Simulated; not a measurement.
# Mg2Na2Sb2, PBE: a self-consistent calculation at fixed positions

Program: an electronic-structure code (development build), plane waves with its own PAW datasets. The cell matches entry 9008323 of the Crystallography Open Database, at 0.992 times its volume per atom.

## Input

Lengths are in Å, energies in eV and positions fractional. Keys for the starting density, mixing and convergence are left out.

```yaml
crystal:
  lattice:
    - [4.640465, 0.0, 0.0]
    - [0.0, 4.640465, 0.0]
    - [0.0, 0.0, 7.619418]
  atoms:
    - { symbol: Mg, position: [0.0, 0.0, 0.0] }
    - { symbol: Mg, position: [0.5, 0.5, 0.0] }
    - { symbol: Na, position: [0.5, 0.0, 0.63839] }
    - { symbol: Na, position: [0.0, 0.5, 0.36161] }
    - { symbol: Sb, position: [0.5, 0.0, 0.22429] }
    - { symbol: Sb, position: [0.0, 0.5, 0.77571] }
kpoints:
  mp_grid: { grid: [4, 4, 3], shift: [0.0, 0.0, 0.0] }
magnetization:
  spin_polarized: false
scf:
  occupations: { method: fermi_dirac }
  lower_state_search: "off"
hamiltonian:
  pseudopotentials: { kind: paw }
  xc: pbe
basis:
  ecutwfc: 420
```

## Result

- Free energy: -19792.4714 eV per cell, -3298.7452 eV per atom (its zero depends on the PAW datasets)
- Energy extrapolated to zero smearing: -19792.4709 eV per cell
- Valence electrons: 68
- k-points at the start of the run: 12
- Spin: not polarised

Electrons near each atom are the smooth valence density's integral over a sphere (radii in Å: Mg 1.40, Na 1.40, Sb 1.40). The spheres may overlap, only waves up to 11 Å⁻¹ are summed, and the values aren't ionic charges.

| Atom | Electrons |
|---|---|
| Mg 1 | 8.93 |
| Mg 2 | 8.93 |
| Na 3 | 8.20 |
| Na 4 | 8.20 |
| Sb 5 | 13.23 |
| Sb 6 | 13.23 |

Long-wave Fourier components of the smooth valence density, as its integral over the cell times exp(-iG·r), in electrons:

| h k l | d, Å | Re | Im |
|---|---|---|---|
| 0 0 1 | 7.619 | 12.1 | 0.00 |
| 0 1 1 | 3.963 | 0.00 | -10.4 |
| 0 1 -1 | 3.963 | 0.00 | 10.4 |
| 1 0 1 | 3.963 | 0.00 | 10.4 |
| 1 0 -1 | 3.963 | 0.00 | -10.4 |
| 0 0 2 | 3.810 | -7.06 | 0.00 |
| 1 1 0 | 3.281 | -18.2 | 0.00 |
| 1 -1 0 | 3.281 | -18.2 | 0.00 |
| 1 1 1 | 3.014 | 19.9 | 0.00 |
| 1 1 -1 | 3.014 | 19.9 | 0.00 |
| 1 -1 1 | 3.014 | 19.9 | 0.00 |
| 1 -1 -1 | 3.014 | 19.9 | 0.00 |
| 0 1 2 | 2.945 | 0.00 | -18.6 |
| 0 1 -2 | 2.945 | 0.00 | 18.6 |

This state isn't known to be the ground state.
